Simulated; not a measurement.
# OHI, r2SCAN: a self-consistent calculation at fixed positions

Program: an electronic-structure code (development build), plane waves with its own PAW datasets. The system is an isolated atom, molecule or cluster in a periodic box.

## Input

Lengths are in Å, energies in eV and positions fractional. Keys for the starting density, mixing and convergence are left out.

```yaml
crystal:
  lattice:
    - [13.402528, 0.0, 0.0]
    - [0.0, 11.503934, 0.0]
    - [0.0, 0.0, 12.060429]
  atoms:
    - { symbol: O, position: [0.469012773, 0.473066055, 0.451237767] }
    - { symbol: H, position: [0.406051833, 0.490433343, 0.504342161] }
    - { symbol: I, position: [0.593948167, 0.526933945, 0.548762233] }
kpoints:
  mp_grid: { grid: [1, 1, 1], shift: [0.0, 0.0, 0.0] }
magnetization:
  spin_polarized: false
scf:
  occupations: { method: fermi_dirac, width: 0.0412 }
  lower_state_search: "off"
hamiltonian:
  pseudopotentials: { kind: paw }
  xc: r2scan
basis:
  ecutwfc: 500
```

## Result

- Free energy: -8110.1819 eV per cell, -2703.3940 eV per atom (its zero depends on the PAW datasets)
- Energy extrapolated to zero smearing: -8110.1819 eV per cell
- Valence electrons: 24
- k-points at the start of the run: 1
- Spin: not polarised

Electrons near each atom are the smooth valence density's integral over a sphere (radii in Å: O 0.95, H 0.66, I 1.40). The spheres may overlap, only waves up to 11 Å⁻¹ are summed, and the values aren't ionic charges.

| Atom | Electrons |
|---|---|
| O 1 | 5.60 |
| H 2 | 0.81 |
| I 3 | 14.97 |

Long-wave Fourier components of the smooth valence density, as its integral over the cell times exp(-iG·r), in electrons:

| h k l | d, Å | Re | Im |
|---|---|---|---|
| 1 0 0 | 13.402 | -20.4 | 7.53 |
| 0 0 1 | 12.060 | -22.1 | 3.05 |
| 0 1 0 | 11.504 | -22.7 | 1.64 |
| 1 0 1 | 8.965 | 15.8 | -9.09 |
| 1 0 -1 | 8.965 | 21.7 | -4.68 |
| 1 1 0 | 8.729 | 17.7 | -8.26 |
| 1 -1 0 | 8.729 | 21.0 | -5.90 |
| 0 1 1 | 8.324 | 19.9 | -4.35 |
| 0 1 -1 | 8.324 | 22.0 | 1.36 |
| 1 1 1 | 7.071 | -12.5 | 9.27 |
| 1 1 -1 | 7.071 | -20.0 | 5.83 |
| 1 -1 1 | 7.071 | -17.5 | 7.81 |
| 1 -1 -1 | 7.071 | -21.3 | 3.01 |
| 2 0 0 | 6.701 | 11.5 | -11.0 |

This state isn't known to be the ground state.
